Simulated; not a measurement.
# Pd4Lu, a composed functional: a self-consistent calculation at fixed positions

Program: an electronic-structure code (development build), plane waves with its own PAW datasets. The cell is disordered. It was generated, and needn't be a real material.

## Input

Lengths are in Å, energies in eV and positions fractional. Keys for the starting density, mixing and convergence are left out.

```yaml
crystal:
  lattice:
    - [4.251949, -0.091976, 0.701348]
    - [-0.093519, 4.628206, -0.050542]
    - [-0.730168, 0.063331, 4.102236]
  atoms:
    - { symbol: Pd, position: [0.015656, 0.04944, 0.471869] }
    - { symbol: Pd, position: [0.523094, 0.288647, 0.463691] }
    - { symbol: Pd, position: [0.584298, 0.841495, 0.75025] }
    - { symbol: Pd, position: [0.357855, 0.730649, 0.240022] }
    - { symbol: Lu, position: [0.910827, 0.39669, 0.966557] }
kpoints:
  mp_grid: { grid: [4, 4, 4], shift: [0.5, 0.5, 0.5] }
magnetization:
  spin_polarized: false
scf:
  occupations: { method: fermi_dirac, width: 0.0196 }
  lower_state_search: "off"
hamiltonian:
  pseudopotentials: { kind: paw }
  xc:
    exchange: { pbe: { weight: 1.0, kappa: 0.731, mu: 0.2033 } }
    correlation: pbe
basis:
  ecutwfc: 420
```

## Result

- Free energy: -42543.9975 eV per cell, -8508.7995 eV per atom (its zero depends on the PAW datasets)
- Energy extrapolated to zero smearing: -42543.9949 eV per cell
- Valence electrons: 97
- k-points at the start of the run: 32
- Spin: not polarised

Electrons near each atom are the smooth valence density's integral over a sphere (radii in Å: Pd 1.40, Lu 1.40). The spheres may overlap, only waves up to 11 Å⁻¹ are summed, and the values aren't ionic charges.

| Atom | Electrons |
|---|---|
| Pd 1 | 17.87 |
| Pd 2 | 17.86 |
| Pd 3 | 17.88 |
| Pd 4 | 17.89 |
| Lu 5 | 23.10 |

Long-wave Fourier components of the smooth valence density, as its integral over the cell times exp(-iG·r), in electrons:

| h k l | d, Å | Re | Im |
|---|---|---|---|
| 0 1 0 | 4.625 | 0.22 | -4.36 |
| 1 0 0 | 4.306 | -4.16 | 7.57 |
| 0 0 1 | 4.167 | -7.29 | -1.51 |
| 1 -1 0 | 3.221 | -13.7 | 13.0 |
| 0 1 1 | 3.107 | -21.4 | 9.06 |
| 1 1 0 | 3.086 | 8.77 | -21.7 |
| 0 1 -1 | 3.084 | -22.7 | 1.61 |
| 1 0 -1 | 3.014 | 30.3 | 7.03 |
| 1 0 1 | 2.976 | -3.10 | 8.60 |
| 1 -1 -1 | 2.567 | -21.3 | 8.04 |
| 1 -1 1 | 2.531 | -30.8 | 10.7 |
| 1 1 -1 | 2.485 | -20.8 | 1.41 |
| 1 1 1 | 2.475 | -13.5 | -39.5 |
| 0 2 0 | 2.312 | -9.27 | 18.8 |

This state isn't known to be the ground state.
